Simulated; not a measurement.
# O3BCH, r2SCAN: a self-consistent calculation at fixed positions

Program: an electronic-structure code (development build), plane waves with its own PAW datasets. The system is an isolated atom, molecule or cluster in a periodic box.

## Input

Lengths are in Å, energies in eV and positions fractional. Keys for the starting density, mixing and convergence are left out.

```yaml
crystal:
  lattice:
    - [11.467513, 0.0, 0.0]
    - [0.0, 10.565556, 0.0]
    - [0.0, 0.0, 12.158443]
  atoms:
    - { symbol: O, position: [0.4285286, 0.608312717, 0.541889731] }
    - { symbol: O, position: [0.360879811, 0.529365444, 0.594118016] }
    - { symbol: B, position: [0.504916438, 0.53160088, 0.467389467] }
    - { symbol: C, position: [0.577637259, 0.457742087, 0.399137571] }
    - { symbol: O, position: [0.639120189, 0.391687283, 0.340372035] }
    - { symbol: H, position: [0.400825224, 0.51038627, 0.659627965] }
kpoints:
  mp_grid: { grid: [1, 1, 1], shift: [0.0, 0.0, 0.0] }
magnetization:
  spin_polarized: false
scf:
  occupations: { method: fermi_dirac }
  lower_state_search: "off"
hamiltonian:
  pseudopotentials: { kind: paw }
  xc: r2scan
basis:
  ecutwfc: 500
```

## Result

- Free energy: -2120.7306 eV per cell, -353.4551 eV per atom (its zero depends on the PAW datasets)
- Energy extrapolated to zero smearing: -2120.6359 eV per cell
- Valence electrons: 26
- k-points at the start of the run: 1
- Spin: not polarised

Electrons near each atom are the smooth valence density's integral over a sphere (radii in Å: O 0.95, B 1.15, C 1.06, H 0.66). The spheres may overlap, only waves up to 11 Å⁻¹ are summed, and the values aren't ionic charges.

| Atom | Electrons |
|---|---|
| O 1 | 5.98 |
| O 2 | 6.13 |
| B 3 | 3.46 |
| C 4 | 4.77 |
| O 5 | 5.85 |
| H 6 | 1.13 |

Long-wave Fourier components of the smooth valence density, as its integral over the cell times exp(-iG·r), in electrons:

| h k l | d, Å | Re | Im |
|---|---|---|---|
| 0 0 1 | 12.158 | -20.1 | -2.36 |
| 1 0 0 | 11.467 | -19.7 | -1.18 |
| 0 1 0 | 10.566 | -22.0 | 0.65 |
| 1 0 1 | 8.342 | 24.0 | 4.24 |
| 1 0 -1 | 8.342 | 7.22 | 0.91 |
| 0 1 1 | 7.975 | 12.0 | -0.75 |
| 0 1 -1 | 7.975 | 22.3 | -3.60 |
| 1 1 0 | 7.770 | 22.3 | 0.30 |
| 1 -1 0 | 7.770 | 11.0 | 2.90 |
| 1 1 1 | 6.547 | -20.8 | -3.09 |
| 1 1 -1 | 6.547 | -13.7 | 2.55 |
| 1 -1 1 | 6.547 | -20.0 | -4.18 |
| 1 -1 -1 | 6.547 | 1.32 | -5.29 |
| 0 0 2 | 6.079 | 7.49 | 0.58 |

This state isn't known to be the ground state.
